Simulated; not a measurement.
# CCl2, a composed functional: a self-consistent calculation at fixed positions

Program: an electronic-structure code (development build), plane waves with its own PAW datasets. The system is an isolated atom, molecule or cluster in a periodic box.

## Input

Lengths are in Å, energies in eV and positions fractional. Keys for the starting density, mixing and convergence are left out.

```yaml
crystal:
  lattice:
    - [10.085612, 0.0, 0.0]
    - [0.0, 11.51928, 0.0]
    - [0.0, 0.0, 9.757641]
  atoms:
    - { symbol: C, position: [0.4373344, 0.473170197, 0.520657072], spin: 2.0 }
    - { symbol: Cl, position: [0.500356672, 0.616705386, 0.545009691], spin: 0.0 }
    - { symbol: Cl, position: [0.5626656, 0.383294614, 0.454990309], spin: 0.0 }
kpoints:
  mp_grid: { grid: [1, 1, 1], shift: [0.0, 0.0, 0.0] }
magnetization:
  spin_polarized: true
scf:
  occupations: { method: fermi_dirac }
hamiltonian:
  pseudopotentials: { kind: paw }
  xc: { exchange: r2scan, correlation: pbe }
basis:
  ecutwfc: 500
```

## Result

- Free energy: -2416.5099 eV per cell, -805.5033 eV per atom (its zero depends on the PAW datasets)
- Energy extrapolated to zero smearing: -2416.5099 eV per cell
- Valence electrons: 18
- k-points at the start of the run: 1
- Spin: collinear, with every site's spin moment under 0.01 μB

Electrons near each atom are the smooth valence density's integral over a sphere (radii in Å: C 1.06, Cl 1.28). The spheres may overlap, only waves up to 11 Å⁻¹ are summed, and the values aren't ionic charges.

| Atom | Electrons |
|---|---|
| C 1 | 3.57 |
| Cl 2 | 6.31 |
| Cl 3 | 6.34 |

Long-wave Fourier components of the smooth valence density, as its integral over the cell times exp(-iG·r), in electrons:

| h k l | d, Å | Re | Im |
|---|---|---|---|
| 0 1 0 | 11.519 | -13.7 | -0.64 |
| 1 0 0 | 10.086 | -16.0 | 0.99 |
| 0 0 1 | 9.758 | -16.3 | 0.52 |
| 1 1 0 | 7.588 | 13.5 | -0.13 |
| 1 -1 0 | 7.588 | 10.8 | -0.62 |
| 0 1 1 | 7.446 | 10.2 | 0.12 |
| 0 1 -1 | 7.446 | 14.6 | 1.09 |
| 1 0 1 | 7.013 | 15.4 | -1.40 |
| 1 0 -1 | 7.013 | 13.7 | -0.28 |
| 1 1 1 | 5.990 | -10.8 | 0.11 |
| 1 1 -1 | 5.990 | -13.6 | -0.03 |
| 1 -1 1 | 5.990 | -12.5 | 1.46 |
| 1 -1 -1 | 5.990 | -7.18 | -0.40 |
| 0 2 0 | 5.760 | 4.38 | 1.09 |

This state isn't known to be the ground state.
